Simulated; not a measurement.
# Ga4S4, a composed functional: a self-consistent calculation at fixed positions

Program: an electronic-structure code (development build), plane waves with its own PAW datasets. The cell is strained, with displaced atoms. It was generated, and needn't be a real material.

## Input

Lengths are in Å, energies in eV and positions fractional. Keys for the starting density, mixing and convergence are left out.

```yaml
crystal:
  lattice:
    - [1.75903, 3.050116, 0.000114]
    - [-1.766292, 3.054308, 0.001237]
    - [-0.004858, 0.003372, 15.20579]
  atoms:
    - { symbol: Ga, position: [0.301745, 0.353124, 0.15195] }
    - { symbol: Ga, position: [0.662988, 0.696536, 0.666124] }
    - { symbol: Ga, position: [0.325402, 0.419033, 0.356321] }
    - { symbol: Ga, position: [0.643664, 0.712446, 0.830323] }
    - { symbol: S, position: [0.285012, 0.40192, 0.589926] }
    - { symbol: S, position: [0.773519, 0.622954, 0.098187] }
    - { symbol: S, position: [0.373162, 0.305319, 0.898121] }
    - { symbol: S, position: [0.688284, 0.608355, 0.407434] }
kpoints:
  mp_grid: { grid: [6, 6, 2], shift: [0.0, 0.5, 0.5] }
magnetization:
  spin_polarized: false
scf:
  occupations: { method: fermi_dirac, width: 0.0418 }
  lower_state_search: "off"
hamiltonian:
  pseudopotentials: { kind: paw }
  xc: { exchange: { rpbe: 0.71, pbe: 0.29 }, correlation: pbe }
basis:
  ecutwfc: 420
```

## Result

- Free energy: -18765.4716 eV per cell, -2345.6840 eV per atom (its zero depends on the PAW datasets)
- Energy extrapolated to zero smearing: -18765.4716 eV per cell
- Valence electrons: 76
- k-points at the start of the run: 36
- Spin: not polarised

Electrons near each atom are the smooth valence density's integral over a sphere (radii in Å: Ga 1.40, S 1.32). The spheres may overlap, only waves up to 11 Å⁻¹ are summed, and the values aren't ionic charges.

| Atom | Electrons |
|---|---|
| Ga 1 | 12.74 |
| Ga 2 | 12.25 |
| Ga 3 | 12.71 |
| Ga 4 | 12.42 |
| S 5 | 5.42 |
| S 6 | 5.91 |
| S 7 | 5.53 |
| S 8 | 5.87 |

Long-wave Fourier components of the smooth valence density, as its integral over the cell times exp(-iG·r), in electrons:

| h k l | d, Å | Re | Im |
|---|---|---|---|
| 0 0 1 | 15.206 | -1.14 | 1.77 |
| 0 0 2 | 7.603 | -11.6 | 0.19 |
| 0 0 3 | 5.069 | -2.00 | -8.17 |
| 0 0 4 | 3.801 | -36.6 | 0.87 |
| 0 1 0 | 3.056 | -26.1 | 5.25 |
| 1 1 0 | 3.052 | -22.3 | 3.08 |
| 1 0 0 | 3.050 | -20.8 | -1.03 |
| 0 0 5 | 3.041 | 3.02 | 2.42 |
| 0 1 1 | 2.997 | -16.7 | 4.71 |
| 0 1 -1 | 2.996 | 23.6 | -8.90 |
| 1 1 1 | 2.993 | 16.7 | -5.53 |
| 1 1 -1 | 2.992 | -24.1 | 4.60 |
| 1 0 -1 | 2.990 | 21.6 | 4.86 |
| 1 0 1 | 2.990 | -20.0 | -4.12 |

This state isn't known to be the ground state.
